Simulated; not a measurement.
# Y2B4, r2SCAN: a self-consistent calculation at fixed positions

Program: an electronic-structure code (development build), plane waves with its own PAW datasets. The cell is disordered. It was generated, and needn't be a real material.

## Input

Lengths are in Å, energies in eV and positions fractional. Keys for the starting density, mixing and convergence are left out.

```yaml
crystal:
  lattice:
    - [4.062712, 0.944325, -0.338697]
    - [0.713685, 4.717655, 0.28752]
    - [-0.421562, 0.026098, 4.447343]
  atoms:
    - { symbol: "Y", position: [0.345033, 0.171811, 0.935105] }
    - { symbol: "Y", position: [0.530892, 0.659329, 0.467257] }
    - { symbol: B, position: [0.740501, 0.095095, 0.567111] }
    - { symbol: B, position: [0.744324, 0.449106, 0.012796] }
    - { symbol: B, position: [0.057651, 0.721691, 0.752894] }
    - { symbol: B, position: [0.13159, 0.382074, 0.38976] }
kpoints:
  mp_grid: { grid: [5, 4, 4], shift: [0.5, 0.0, 0.0] }
magnetization:
  spin_polarized: false
scf:
  occupations: { method: fermi_dirac }
  lower_state_search: "off"
hamiltonian:
  pseudopotentials: { kind: paw }
  xc: r2scan
basis:
  ecutwfc: 500
```

## Result

- Free energy: -8341.5037 eV per cell, -1390.2506 eV per atom (its zero depends on the PAW datasets)
- Energy extrapolated to zero smearing: -8341.4654 eV per cell
- Valence electrons: 34
- k-points at the start of the run: 42
- Spin: not polarised

Electrons near each atom are the smooth valence density's integral over a sphere (radii in Å: Y 1.40, B 1.15). The spheres may overlap, only waves up to 11 Å⁻¹ are summed, and the values aren't ionic charges.

| Atom | Electrons |
|---|---|
| Y 1 | 9.23 |
| Y 2 | 9.31 |
| B 3 | 2.65 |
| B 4 | 2.63 |
| B 5 | 2.68 |
| B 6 | 2.65 |

Long-wave Fourier components of the smooth valence density, as the integral over the cell of the density times exp(-iG·r), in electrons:

| h k l | d, Å | Re | Im |
|---|---|---|---|
| 0 1 0 | 4.420 | -2.88 | -1.57 |
| 0 0 1 | 4.368 | -1.90 | 3.00 |
| 1 0 0 | 3.818 | -7.52 | -2.50 |
| 1 1 0 | 3.651 | -3.95 | -3.53 |
| 0 1 1 | 3.319 | 4.95 | -5.59 |
| 1 0 -1 | 3.218 | 0.36 | -5.05 |
| 1 1 -1 | 2.938 | -2.74 | 3.99 |
| 0 1 -1 | 2.931 | 2.33 | -10.1 |
| 1 1 1 | 2.682 | -7.60 | 1.65 |
| 1 0 1 | 2.622 | 2.67 | -3.18 |
| 1 -1 0 | 2.465 | 3.57 | -0.68 |
| 1 -1 -1 | 2.359 | -3.53 | -7.24 |
| 1 2 0 | 2.332 | 0.77 | 8.00 |
| 0 2 0 | 2.210 | -3.13 | -5.72 |

This state isn't known to be the ground state.
